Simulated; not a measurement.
# Sb2Tm2, PBE: a self-consistent calculation at fixed positions

Program: an electronic-structure code (development build), plane waves with its own PAW datasets. The cell is strained, with displaced atoms. It was generated, and needn't be a real material.

## Input

Lengths are in Å, energies in eV and positions fractional. Keys for the starting density, mixing and convergence are left out.

```yaml
crystal:
  lattice:
    - [-3.083012, 0.043289, 3.091981]
    - [3.087837, -0.003795, 3.096806]
    - [-0.047084, 6.160764, 0.039494]
  atoms:
    - { symbol: Sb, position: [0.993322, 6.4e-05, 0.938656] }
    - { symbol: Sb, position: [0.422075, 0.435348, 0.565439] }
    - { symbol: Tm, position: [0.024139, 0.026285, 0.477988] }
    - { symbol: Tm, position: [0.474855, 0.469655, 0.024767] }
kpoints:
  mp_grid: { grid: [4, 4, 3], shift: [0.5, 0.0, 0.0] }
magnetization:
  spin_polarized: false
scf:
  occupations: { method: fermi_dirac }
  lower_state_search: "off"
hamiltonian:
  pseudopotentials: { kind: paw }
  xc: pbe
basis:
  ecutwfc: 420
```

## Result

- Free energy: -38793.9404 eV per cell, -9698.4851 eV per atom (its zero depends on the PAW datasets)
- Energy extrapolated to zero smearing: -38793.5631 eV per cell
- Valence electrons: 76
- k-points at the start of the run: 24
- Spin: not polarised

Electrons near each atom are the smooth valence density's integral over a sphere (radii in Å: Sb 1.40, Tm 1.40). The spheres may overlap, only waves up to 11 Å⁻¹ are summed, and the values aren't ionic charges.

| Atom | Electrons |
|---|---|
| Sb 1 | 13.25 |
| Sb 2 | 13.37 |
| Tm 3 | 21.01 |
| Tm 4 | 20.88 |

Long-wave Fourier components of the smooth valence density, as its integral over the cell times exp(-iG·r), in electrons:

| h k l | d, Å | Re | Im |
|---|---|---|---|
| 0 0 1 | 6.160 | 0.06 | 4.14 |
| 0 1 0 | 4.373 | 1.03 | -11.2 |
| 1 0 0 | 4.366 | 1.37 | -10.7 |
| 1 0 1 | 3.596 | -15.1 | 5.26 |
| 0 1 -1 | 3.569 | -16.2 | 2.93 |
| 0 1 1 | 3.563 | -14.8 | 3.65 |
| 1 0 -1 | 3.529 | -16.9 | 4.18 |
| 1 1 0 | 3.094 | 45.0 | 8.00 |
| 1 -1 0 | 3.085 | 50.2 | 0.84 |
| 0 0 2 | 3.080 | 43.3 | -0.88 |
| 1 1 1 | 2.779 | 0.25 | 5.15 |
| 1 -1 1 | 2.776 | -0.43 | 1.05 |
| 1 1 -1 | 2.751 | 5.30 | 3.05 |
| 1 -1 -1 | 2.742 | 0.48 | -2.99 |

This state isn't known to be the ground state.
